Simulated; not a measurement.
# VF6Cs2Bi, a composed functional: a self-consistent calculation at fixed positions

Program: an electronic-structure code (development build), plane waves with its own PAW datasets. The cell is a known structure type with other elements put in, at an estimated volume. It was generated, and needn't be a real material.

## Input

Lengths are in Å, energies in eV and positions fractional. Keys for the starting density, mixing and convergence are left out.

```yaml
crystal:
  lattice:
    - [0.0, 4.647411, 4.647411]
    - [4.647411, 0.0, 4.647411]
    - [4.647411, 4.647411, 0.0]
  atoms:
    - { symbol: V, position: [0.0, 0.0, 0.0] }
    - { symbol: F, position: [0.79, 0.21, 0.21] }
    - { symbol: F, position: [0.21, 0.79, 0.21] }
    - { symbol: F, position: [0.21, 0.79, 0.79] }
    - { symbol: F, position: [0.79, 0.21, 0.79] }
    - { symbol: F, position: [0.21, 0.21, 0.79] }
    - { symbol: F, position: [0.79, 0.79, 0.21] }
    - { symbol: Cs, position: [0.25, 0.25, 0.25] }
    - { symbol: Cs, position: [0.75, 0.75, 0.75] }
    - { symbol: Bi, position: [0.5, 0.5, 0.5] }
kpoints:
  mp_grid: { grid: [4, 4, 4], shift: [0.0, 0.0, 0.0] }
magnetization:
  spin_polarized: false
scf:
  occupations: { method: fermi_dirac }
  lower_state_search: "off"
hamiltonian:
  pseudopotentials: { kind: paw }
  xc: { exchange: r2scan, correlation: pbesol }
basis:
  ecutwfc: 500
```

## Result

- Free energy: -31613.3079 eV per cell, -3161.3308 eV per atom (its zero depends on the PAW datasets)
- Energy extrapolated to zero smearing: -31613.0553 eV per cell
- Valence electrons: 88
- k-points at the start of the run: 8
- Spin: not polarised

Electrons near each atom are the smooth valence density's integral over a sphere (radii in Å: V 1.40, F 0.96, Cs 1.40, Bi 1.40). The spheres may overlap, only waves up to 11 Å⁻¹ are summed, and the values aren't ionic charges.

| Atom | Electrons |
|---|---|
| V 1 | 12.81 |
| F 2 | 6.74 |
| F 3 | 6.74 |
| F 4 | 6.74 |
| F 5 | 6.74 |
| F 6 | 6.74 |
| F 7 | 6.74 |
| Cs 8 | 6.69 |
| Cs 9 | 6.69 |
| Bi 10 | 12.60 |

Long-wave Fourier components of the smooth valence density, as its integral over the cell times exp(-iG·r), in electrons:

| h k l | d, Å | Re | Im |
|---|---|---|---|
| 0 0 1 | 5.366 | 8.81 | 0.00 |
| 0 1 0 | 5.366 | 8.81 | 0.00 |
| 1 0 0 | 5.366 | 8.81 | 0.00 |
| 1 1 1 | 5.366 | 8.81 | 0.00 |
| 0 1 1 | 4.647 | 24.8 | 0.00 |
| 1 0 1 | 4.647 | 24.8 | 0.00 |
| 1 1 0 | 4.647 | 24.8 | 0.00 |
| 1 2 1 | 3.286 | 15.6 | 0.00 |
| 2 1 1 | 3.286 | 15.6 | 0.00 |
| 0 1 -1 | 3.286 | 15.6 | 0.00 |
| 1 0 -1 | 3.286 | 15.6 | 0.00 |
| 1 1 2 | 3.286 | 15.6 | 0.00 |
| 1 -1 0 | 3.286 | 15.6 | 0.00 |
| 0 1 2 | 2.803 | -1.52 | 0.00 |

This state isn't known to be the ground state.
